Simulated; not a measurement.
# As2Zn2Na2, r2SCAN: a self-consistent calculation at fixed positions

Program: an electronic-structure code (development build), plane waves with its own PAW datasets. The cell is a known structure type with other elements put in, at an estimated volume. It was generated, and needn't be a real material.

## Input

Lengths are in Å, energies in eV and positions fractional. Keys for the starting density, mixing and convergence are left out.

```yaml
crystal:
  lattice:
    - [4.377745, 0.0, 0.0]
    - [0.0, 4.377745, 0.0]
    - [0.0, 0.0, 7.066634]
  atoms:
    - { symbol: As, position: [0.25, 0.25, 0.21441] }
    - { symbol: As, position: [0.75, 0.75, 0.78559] }
    - { symbol: Zn, position: [0.75, 0.25, 0.0] }
    - { symbol: Zn, position: [0.25, 0.75, 0.0] }
    - { symbol: Na, position: [0.25, 0.25, 0.63048] }
    - { symbol: Na, position: [0.75, 0.75, 0.36952] }
kpoints:
  mp_grid: { grid: [4, 4, 3], shift: [0.0, 0.0, 0.0] }
magnetization:
  spin_polarized: false
scf:
  occupations: { method: gaussian, width: 0.118 }
  lower_state_search: "off"
hamiltonian:
  pseudopotentials: { kind: paw }
  xc: r2scan
basis:
  ecutwfc: 500
```

## Result

- Free energy: -19360.5446 eV per cell, -3226.7574 eV per atom (its zero depends on the PAW datasets)
- Energy extrapolated to zero smearing: -19360.5446 eV per cell
- Valence electrons: 72
- k-points at the start of the run: 12
- Spin: not polarised

Electrons near each atom are the smooth valence density's integral over a sphere (radii in Å: As 1.40, Zn 1.40, Na 1.40). The spheres may overlap, only waves up to 11 Å⁻¹ are summed, and the values aren't ionic charges.

| Atom | Electrons |
|---|---|
| As 1 | 14.10 |
| As 2 | 14.10 |
| Zn 3 | 11.13 |
| Zn 4 | 11.13 |
| Na 5 | 8.20 |
| Na 6 | 8.20 |

Long-wave Fourier components of the smooth valence density, as its integral over the cell times exp(-iG·r), in electrons:

| h k l | d, Å | Re | Im |
|---|---|---|---|
| 0 0 1 | 7.067 | 17.0 | 0.00 |
| 0 1 1 | 3.721 | -12.0 | 0.00 |
| 0 1 -1 | 3.721 | 12.0 | 0.00 |
| 1 0 1 | 3.721 | -12.0 | 0.00 |
| 1 0 -1 | 3.721 | 12.0 | 0.00 |
| 0 0 2 | 3.533 | -2.93 | 0.00 |
| 1 1 0 | 3.095 | -17.0 | 0.00 |
| 1 -1 0 | 3.095 | 17.0 | 0.00 |
| 1 1 1 | 2.835 | 20.9 | 0.00 |
| 1 1 -1 | 2.835 | 20.9 | 0.00 |
| 1 -1 1 | 2.835 | -20.9 | 0.00 |
| 1 -1 -1 | 2.835 | -20.9 | 0.00 |
| 0 1 2 | 2.749 | -20.9 | 0.00 |
| 0 1 -2 | 2.749 | 20.9 | 0.00 |

This state isn't known to be the ground state.
